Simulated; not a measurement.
# YbHg, a composed functional: a self-consistent calculation at fixed positions

Program: an electronic-structure code (development build), plane waves with its own PAW datasets. The cell is a known structure type with other elements put in, at an estimated volume. It was generated, and needn't be a real material.

## Input

Lengths are in Å, energies in eV and positions fractional. Keys for the starting density, mixing and convergence are left out.

```yaml
crystal:
  lattice:
    - [3.620802, 0.0, 0.0]
    - [0.0, 3.620802, 0.0]
    - [0.0, 0.0, 3.620802]
  atoms:
    - { symbol: Yb, position: [0.5, 0.5, 0.5], spin: 1.0 }
    - { symbol: Hg, position: [0.0, 0.0, 0.0] }
kpoints:
  mp_grid: { grid: [5, 5, 5], shift: [0, 0, 0] }
magnetization:
  spin_polarized: true
scf:
  occupations: { method: fermi_dirac }
hamiltonian:
  pseudopotentials: { kind: paw }
  xc: { preset: r2scan0, exx: 0.163 }
basis:
  ecutwfc: 500
```

## Result

- Free energy: -27629.4737 eV per cell, -13814.7368 eV per atom (its zero depends on the PAW datasets)
- Energy extrapolated to zero smearing: -27629.4590 eV per cell
- Valence electrons: 44
- k-points at the start of the run: 10
- Spin: collinear, with every site's spin moment under 0.01 μB

Electrons near each atom are the smooth valence density's integral over a sphere (radii in Å: Yb 1.40, Hg 1.40). The spheres may overlap, only waves up to 11 Å⁻¹ are summed, and the values aren't ionic charges.

| Atom | Electrons |
|---|---|
| Yb 1 | 22.13 |
| Hg 2 | 18.75 |

Long-wave Fourier components of the smooth valence density, as its integral over the cell times exp(-iG·r), in electrons:

| h k l | d, Å | Re | Im |
|---|---|---|---|
| 0 0 1 | 3.621 | -3.82 | 0.00 |
| 0 1 0 | 3.621 | -3.82 | 0.00 |
| 1 0 0 | 3.621 | -3.82 | 0.00 |
| 0 1 1 | 2.560 | 25.6 | 0.00 |
| 0 1 -1 | 2.560 | 25.6 | 0.00 |
| 1 0 1 | 2.560 | 25.6 | 0.00 |
| 1 0 -1 | 2.560 | 25.6 | 0.00 |
| 1 1 0 | 2.560 | 25.6 | 0.00 |
| 1 -1 0 | 2.560 | 25.6 | 0.00 |
| 1 1 1 | 2.091 | -4.43 | 0.00 |
| 1 1 -1 | 2.091 | -4.43 | 0.00 |
| 1 -1 1 | 2.091 | -4.43 | 0.00 |
| 1 -1 -1 | 2.091 | -4.43 | 0.00 |
| 0 0 2 | 1.810 | 17.2 | 0.00 |

This state isn't known to be the ground state.
